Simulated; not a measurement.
# TlMgF4, a composed functional: a self-consistent calculation at fixed positions

Program: an electronic-structure code (development build), plane waves with its own PAW datasets. The cell is a known structure type with other elements put in, at an estimated volume. It was generated, and needn't be a real material.

## Input

Lengths are in Å, energies in eV and positions fractional. Keys for the starting density, mixing and convergence are left out.

```yaml
crystal:
  lattice:
    - [3.660565, 0.0, 0.0]
    - [0.0, 3.660565, 0.0]
    - [0.0, 0.0, 6.444456]
  atoms:
    - { symbol: Tl, position: [0.0, 0.0, 0.0] }
    - { symbol: Mg, position: [0.5, 0.5, 0.5] }
    - { symbol: F, position: [0.5, 0.0, 0.5] }
    - { symbol: F, position: [0.0, 0.5, 0.5] }
    - { symbol: F, position: [0.5, 0.5, 0.21] }
    - { symbol: F, position: [0.5, 0.5, 0.79] }
kpoints:
  mp_grid: { grid: [3, 3, 2], shift: [0, 0, 0] }
magnetization:
  spin_polarized: false
scf:
  occupations: { method: fermi_dirac, width: 0.1199 }
hamiltonian:
  pseudopotentials: { kind: paw }
  xc:
    exchange: pbe
    correlation: pbe
    exx: { coeff: 0.258, omega: 0.316 }
basis:
  ecutwfc: 420
```

## Result

The hybrid ran on the mesh above. Its free energy and density were then corrected to a 5×5×3 mesh, by adding the change that a PBE run showed between the two meshes.

- Free energy: -16605.7975 eV per cell, -2767.6329 eV per atom (its zero depends on the PAW datasets)
- Valence electrons: 51
- k-points at the start of the run: 6
- Spin: not polarised

Electrons near each atom are the smooth valence density's integral over a sphere (radii in Å: Tl 1.40, Mg 1.40, F 0.96). The spheres may overlap, only waves up to 11 Å⁻¹ are summed, and the values aren't ionic charges.

| Atom | Electrons |
|---|---|
| Tl 1 | 10.90 |
| Mg 2 | 11.44 |
| F 3 | 6.78 |
| F 4 | 6.78 |
| F 5 | 6.68 |
| F 6 | 6.68 |

Long-wave Fourier components of the smooth valence density, as its integral over the cell times exp(-iG·r), in electrons:

| h k l | d, Å | Re | Im |
|---|---|---|---|
| 0 0 1 | 6.444 | -8.29 | 0.00 |
| 0 1 0 | 3.661 | -11.6 | 0.00 |
| 1 0 0 | 3.661 | -11.6 | 0.00 |
| 0 0 2 | 3.222 | 16.2 | 0.00 |
| 0 1 1 | 3.183 | 11.7 | 0.00 |
| 0 1 -1 | 3.183 | 11.7 | 0.00 |
| 1 0 1 | 3.183 | 11.7 | 0.00 |
| 1 0 -1 | 3.183 | 11.7 | 0.00 |
| 1 1 0 | 2.588 | 12.5 | 0.00 |
| 1 -1 0 | 2.588 | 12.5 | 0.00 |
| 0 1 2 | 2.419 | 7.29 | 0.00 |
| 0 1 -2 | 2.419 | 7.29 | 0.00 |
| 1 0 2 | 2.419 | 7.29 | 0.00 |
| 1 0 -2 | 2.419 | 7.29 | 0.00 |

This state isn't known to be the ground state.
